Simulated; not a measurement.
# Si4Tm2Pt4, PBE: a self-consistent calculation at fixed positions

Program: an electronic-structure code (development build), plane waves with its own PAW datasets. The cell is a known structure type with other elements put in, at an estimated volume. It was generated, and needn't be a real material.

## Input

Lengths are in Å, energies in eV and positions fractional. Keys for the starting density, mixing and convergence are left out.

```yaml
crystal:
  lattice:
    - [4.12564273, 4.12564273, 0.0]
    - [6.18846409, 2.06282136, -4.75537799]
    - [2.06282136, 6.18846409, -4.75537799]
  atoms:
    - { symbol: Si, position: [0.25, 0.125, 0.125] }
    - { symbol: Si, position: [0.75, 0.625, 0.625] }
    - { symbol: Si, position: [0.25, 0.375, 0.375] }
    - { symbol: Si, position: [0.75, 0.875, 0.875] }
    - { symbol: Tm, position: [0.0, 0.0, 0.0] }
    - { symbol: Tm, position: [0.5, 0.5, 0.5] }
    - { symbol: Pt, position: [0.25, 0.0, 0.5] }
    - { symbol: Pt, position: [0.75, 0.5, 0.0] }
    - { symbol: Pt, position: [0.25, 0.5, 0.0] }
    - { symbol: Pt, position: [0.75, 0.0, 0.5] }
kpoints:
  mp_grid: { grid: [5, 4, 4], shift: [0.5, 0.0, 0.0] }
magnetization:
  spin_polarized: true
scf:
  occupations: { method: fermi_dirac }
hamiltonian:
  pseudopotentials: { kind: paw }
  xc: pbe
basis:
  ecutwfc: 420
```

## Result

- Free energy: -78467.5788 eV per cell, -7846.7579 eV per atom (its zero depends on the PAW datasets)
- Energy extrapolated to zero smearing: -78467.3130 eV per cell
- Valence electrons: 134
- k-points at the start of the run: 42 (the crystal's symmetry wasn't imposed)
- Spin: collinear
- Total spin moment of the cell: about 2.8 μB

Electrons near each atom are the smooth valence density's integral over a sphere (radii in Å: Si 1.40, Tm 1.40, Pt 1.40). The spheres may overlap, only waves up to 11 Å⁻¹ are summed, and the values aren't ionic charges. The spin moments are the program's own, from other spheres that don't overlap.

| Atom | Electrons | Spin moment, μB |
|---|---|---|
| Si 1 | 4.14 | 0.00 |
| Si 2 | 4.14 | 0.00 |
| Si 3 | 4.14 | 0.00 |
| Si 4 | 4.14 | 0.00 |
| Tm 5 | 20.86 | 1.40 |
| Tm 6 | 20.86 | 1.40 |
| Pt 7 | 17.44 | 0.00 |
| Pt 8 | 17.44 | 0.00 |
| Pt 9 | 17.44 | 0.00 |
| Pt 10 | 17.44 | 0.00 |

Long-wave Fourier components of the smooth valence density, as its integral over the cell times exp(-iG·r), in electrons:

| h k l | d, Å | Re | Im |
|---|---|---|---|
| 0 1 1 | 4.755 | -19.6 | 0.00 |
| 1 0 1 | 3.785 | 30.3 | 0.00 |
| 1 1 0 | 3.785 | 30.3 | 0.00 |
| 1 2 1 | 3.785 | 30.3 | 0.00 |
| 1 1 2 | 3.785 | 30.3 | 0.00 |
| 2 2 2 | 2.917 | -7.48 | 0.00 |
| 0 1 -1 | 2.917 | -7.49 | 0.00 |
| 1 0 -1 | 2.514 | 29.6 | 0.00 |
| 1 -1 0 | 2.514 | 29.6 | 0.00 |
| 1 2 3 | 2.514 | 29.6 | 0.00 |
| 1 3 2 | 2.514 | 29.6 | 0.00 |
| 2 1 1 | 2.487 | 63.2 | 0.00 |
| 0 0 2 | 2.487 | 63.2 | 0.00 |
| 0 2 0 | 2.487 | 63.2 | 0.00 |

This state isn't known to be the ground state. An open f shell has many self-consistent states, and a run often ends in a higher one.
